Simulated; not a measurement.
# Ba3Yb4O9, a composed functional: a self-consistent calculation at fixed positions

Program: an electronic-structure code (development build), plane waves with its own PAW datasets. The cell is a known structure type with other elements put in, at an estimated volume. It was generated, and needn't be a real material.

## Input

Lengths are in Å, energies in eV and positions fractional. Keys for the starting density, mixing and convergence are left out.

```yaml
crystal:
  lattice:
    - [2.9876, 5.174671, 0.0]
    - [-2.9876, 5.174671, 0.0]
    - [0.0, -3.449781, 8.208617]
  atoms:
    - { symbol: Ba, position: [0.0, 0.0, 0.0] }
    - { symbol: Ba, position: [0.1628, 0.1628, 0.4884] }
    - { symbol: Ba, position: [0.5771, 0.5771, 0.7313] }
    - { symbol: Yb, position: [0.4251, 0.4251, 0.2753] }
    - { symbol: Yb, position: [0.8658, 0.8658, 0.5974] }
    - { symbol: Yb, position: [0.7382, 0.7382, 0.2146] }
    - { symbol: Yb, position: [0.3015, 0.3015, 0.9045] }
    - { symbol: O, position: [0.142, 0.019, 0.744] }
    - { symbol: O, position: [0.583, 0.142, 0.744] }
    - { symbol: O, position: [0.019, 0.583, 0.744] }
    - { symbol: O, position: [0.125, 0.573, 0.411] }
    - { symbol: O, position: [0.713, 0.125, 0.411] }
    - { symbol: O, position: [0.573, 0.713, 0.411] }
    - { symbol: O, position: [0.038, 0.435, 0.084] }
    - { symbol: O, position: [0.611, 0.038, 0.084] }
    - { symbol: O, position: [0.435, 0.611, 0.084] }
kpoints:
  mp_grid: { grid: [4, 4, 3], shift: [0.0, 0.0, 0.0] }
magnetization:
  spin_polarized: false
scf:
  occupations: { method: gaussian, width: 0.1378 }
  lower_state_search: "off"
hamiltonian:
  pseudopotentials: { kind: paw }
  xc: { exchange: slater, correlation: vwn5 }
total_charge: -2
basis:
  ecutwfc: 420
```

## Result

- Free energy: -76585.2711 eV per cell, -4786.5794 eV per atom (its zero depends on the PAW datasets)
- Energy extrapolated to zero smearing: -76585.1219 eV per cell
- Valence electrons: 182
- k-points at the start of the run: 26
- Spin: not polarised

Electrons near each atom are the smooth valence density's integral over a sphere (radii in Å: Ba 1.40, Yb 1.40, O 0.95). The spheres may overlap, only waves up to 11 Å⁻¹ are summed, and the values aren't ionic charges.

| Atom | Electrons |
|---|---|
| Ba 1 | 7.54 |
| Ba 2 | 7.50 |
| Ba 3 | 7.45 |
| Yb 4 | 22.54 |
| Yb 5 | 22.64 |
| Yb 6 | 22.53 |
| Yb 7 | 22.51 |
| O 8 | 5.71 |
| O 9 | 5.71 |
| O 10 | 5.71 |
| O 11 | 5.68 |
| O 12 | 5.68 |
| O 13 | 5.68 |
| O 14 | 5.69 |
| O 15 | 5.69 |
| O 16 | 5.69 |

Long-wave Fourier components of the smooth valence density, as its integral over the cell times exp(-iG·r), in electrons:

| h k l | d, Å | Re | Im |
|---|---|---|---|
| 0 0 1 | 8.209 | 0.21 | -11.4 |
| 1 0 0 | 5.064 | -10.6 | 6.27 |
| 0 1 0 | 5.064 | -10.6 | 6.27 |
| 1 1 -1 | 5.064 | -10.6 | -6.27 |
| 1 0 -1 | 4.771 | -25.5 | -45.4 |
| 0 1 -1 | 4.771 | -25.5 | -45.4 |
| 1 1 0 | 4.771 | -25.5 | 45.4 |
| 0 0 2 | 4.104 | -17.4 | -3.62 |
| 1 0 1 | 3.961 | 2.01 | 4.44 |
| 1 1 -2 | 3.961 | 2.01 | -4.44 |
| 0 1 1 | 3.961 | 2.01 | 4.44 |
| 1 0 -2 | 3.568 | -13.8 | 6.42 |
| 0 1 -2 | 3.568 | -13.8 | 6.42 |
| 1 1 1 | 3.568 | -13.8 | -6.42 |

This state isn't known to be the ground state.
